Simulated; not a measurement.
# GaTiCo2, PBE: a self-consistent calculation at fixed positions

Program: an electronic-structure code (development build), plane waves with its own PAW datasets. The cell is strained, with displaced atoms. It was generated, and needn't be a real material.

## Input

Lengths are in Å, energies in eV and positions fractional. Keys for the starting density, mixing and convergence are left out.

```yaml
crystal:
  lattice:
    - [0.034783, 2.807369, 2.832112]
    - [2.859385, -0.012948, 2.879844]
    - [2.815701, 2.811416, 0.030737]
  atoms:
    - { symbol: Ga, position: [0.981394, 0.021357, 0.005946] }
    - { symbol: Ti, position: [0.496434, 0.504662, 0.500184] }
    - { symbol: Co, position: [0.251845, 0.25091, 0.237879] }
    - { symbol: Co, position: [0.729802, 0.748754, 0.771805] }
kpoints:
  mp_grid: { grid: [6, 5, 6], shift: [0.5, 0.0, 0.0] }
magnetization:
  spin_polarized: false
scf:
  occupations: { method: fermi_dirac }
  lower_state_search: "off"
hamiltonian:
  pseudopotentials: { kind: paw }
  xc: pbe
basis:
  ecutwfc: 420
```

## Result

- Free energy: -16536.6894 eV per cell, -4134.1724 eV per atom (its zero depends on the PAW datasets)
- Energy extrapolated to zero smearing: -16536.6325 eV per cell
- Valence electrons: 59
- k-points at the start of the run: 90
- Spin: not polarised

Electrons near each atom are the smooth valence density's integral over a sphere (radii in Å: Ga 1.40, Ti 1.40, Co 1.39). The spheres may overlap, only waves up to 11 Å⁻¹ are summed, and the values aren't ionic charges.

| Atom | Electrons |
|---|---|
| Ga 1 | 12.76 |
| Ti 2 | 11.51 |
| Co 3 | 17.20 |
| Co 4 | 17.19 |

Long-wave Fourier components of the smooth valence density, as the integral over the cell of the density times exp(-iG·r), in electrons:

| h k l | d, Å | Re | Im |
|---|---|---|---|
| 0 1 0 | 3.303 | 1.43 | -1.06 |
| 1 1 1 | 3.282 | 0.88 | -0.48 |
| 0 0 1 | 3.235 | 4.53 | -0.43 |
| 1 0 0 | 3.229 | -0.17 | 0.83 |
| 1 1 0 | 2.840 | -8.62 | -1.65 |
| 0 1 1 | 2.819 | -8.72 | -1.01 |
| 1 0 1 | 2.816 | -8.72 | 0.18 |
| 1 2 1 | 2.029 | 31.1 | -0.92 |
| 0 1 -1 | 2.006 | 30.7 | -0.20 |
| 1 -1 0 | 1.995 | 30.4 | 3.03 |
| 2 1 1 | 1.994 | 30.6 | 2.13 |
| 1 1 2 | 1.989 | 30.4 | -0.71 |
| 1 0 -1 | 1.974 | 29.9 | 2.79 |
| 1 2 0 | 1.726 | 3.56 | -0.70 |

This state isn't known to be the ground state. Spin polarisation was switched off, and a magnetic state may lie much lower.
